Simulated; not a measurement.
# Fe2C2O6, PBE +U: a self-consistent calculation at fixed positions

Program: an electronic-structure code (development build), plane waves with its own PAW datasets. The cell matches entry 9015828 of the Crystallography Open Database, at 0.999 times its volume per atom.

## Input

Lengths are in Å, energies in eV and positions fractional. Keys for the starting density, mixing and convergence are left out.

```yaml
crystal:
  lattice:
    - [2.258459, -3.911764, 0.0]
    - [-2.258459, 1.303918, 4.484597]
    - [-2.258459, -3.911764, 0.0]
  atoms:
    - { symbol: Fe, position: [0.0, 0.0, 0.0], spin: 4.0 }
    - { symbol: Fe, position: [0.0, 0.5, 0.5], spin: -4.0 }
    - { symbol: C, position: [0.5, 0.75, 0.75] }
    - { symbol: C, position: [0.5, 0.25, 0.25] }
    - { symbol: O, position: [0.778, 0.75, 0.472] }
    - { symbol: O, position: [0.222, 0.75, 0.75] }
    - { symbol: O, position: [0.5, 0.75, 0.028] }
    - { symbol: O, position: [0.222, 0.25, 0.528] }
    - { symbol: O, position: [0.778, 0.25, 0.25] }
    - { symbol: O, position: [0.5, 0.25, 0.972] }
kpoints:
  mp_grid: { grid: [5, 4, 5], shift: [0.0, 0.5, 0.0] }
magnetization:
  spin_polarized: true
scf:
  occupations: { method: gaussian, width: 0.0437 }
hamiltonian:
  pseudopotentials: { kind: paw }
  xc: pbe
  hubbard:
    sites: [{ species: Fe, l: d, u_eff: 3.73 }]
    projectors: all-electron-ortho-atomic
basis:
  ecutwfc: 420
```

## Result

- Free energy: -12860.5931 eV per cell, -1286.0593 eV per atom (its zero depends on the PAW datasets)
- Energy extrapolated to zero smearing: -12860.5931 eV per cell
- Valence electrons: 76
- k-points at the start of the run: 50
- Spin: collinear
- Total spin moment of the cell: about 0.0 μB

Electrons near each atom are the smooth valence density's integral over a sphere (radii in Å: Fe 1.40, C 1.06, O 0.95). The spheres may overlap, only waves up to 11 Å⁻¹ are summed, and the values aren't ionic charges. The spin moments are the program's own, from other spheres that don't overlap.

| Atom | Electrons | Spin moment, μB |
|---|---|---|
| Fe 1 | 16.15 | 3.31 |
| Fe 2 | 16.15 | -3.31 |
| C 3 | 6.38 | 0.00 |
| C 4 | 6.38 | 0.00 |
| O 5 | 6.12 | 0.00 |
| O 6 | 6.12 | 0.00 |
| O 7 | 6.12 | 0.00 |
| O 8 | 6.12 | 0.00 |
| O 9 | 6.12 | 0.00 |
| O 10 | 6.12 | 0.00 |

Long-wave Fourier components of the smooth valence density, as its integral over the cell times exp(-iG·r), in electrons:

| h k l | d, Å | Re | Im |
|---|---|---|---|
| 0 0 1 | 3.756 | -0.03 | 0.00 |
| 1 0 1 | 3.756 | 0.03 | 0.00 |
| 1 0 0 | 3.382 | 13.3 | 0.00 |
| 0 1 1 | 3.382 | 13.4 | 0.00 |
| 1 -1 1 | 3.382 | 13.4 | 0.00 |
| 0 1 -1 | 2.550 | 29.1 | 0.00 |
| 1 1 1 | 2.550 | 29.1 | 0.00 |
| 1 -2 0 | 2.550 | 29.1 | 0.00 |
| 1 -1 -1 | 2.259 | 12.3 | 0.00 |
| 2 -1 1 | 2.259 | 12.3 | 0.00 |
| 1 0 2 | 2.259 | 12.4 | 0.00 |
| 0 2 0 | 2.242 | -5.07 | 0.00 |
| 0 2 1 | 2.217 | 0.20 | 0.00 |
| 1 -2 1 | 2.217 | -0.20 | 0.00 |

This state isn't known to be the ground state.
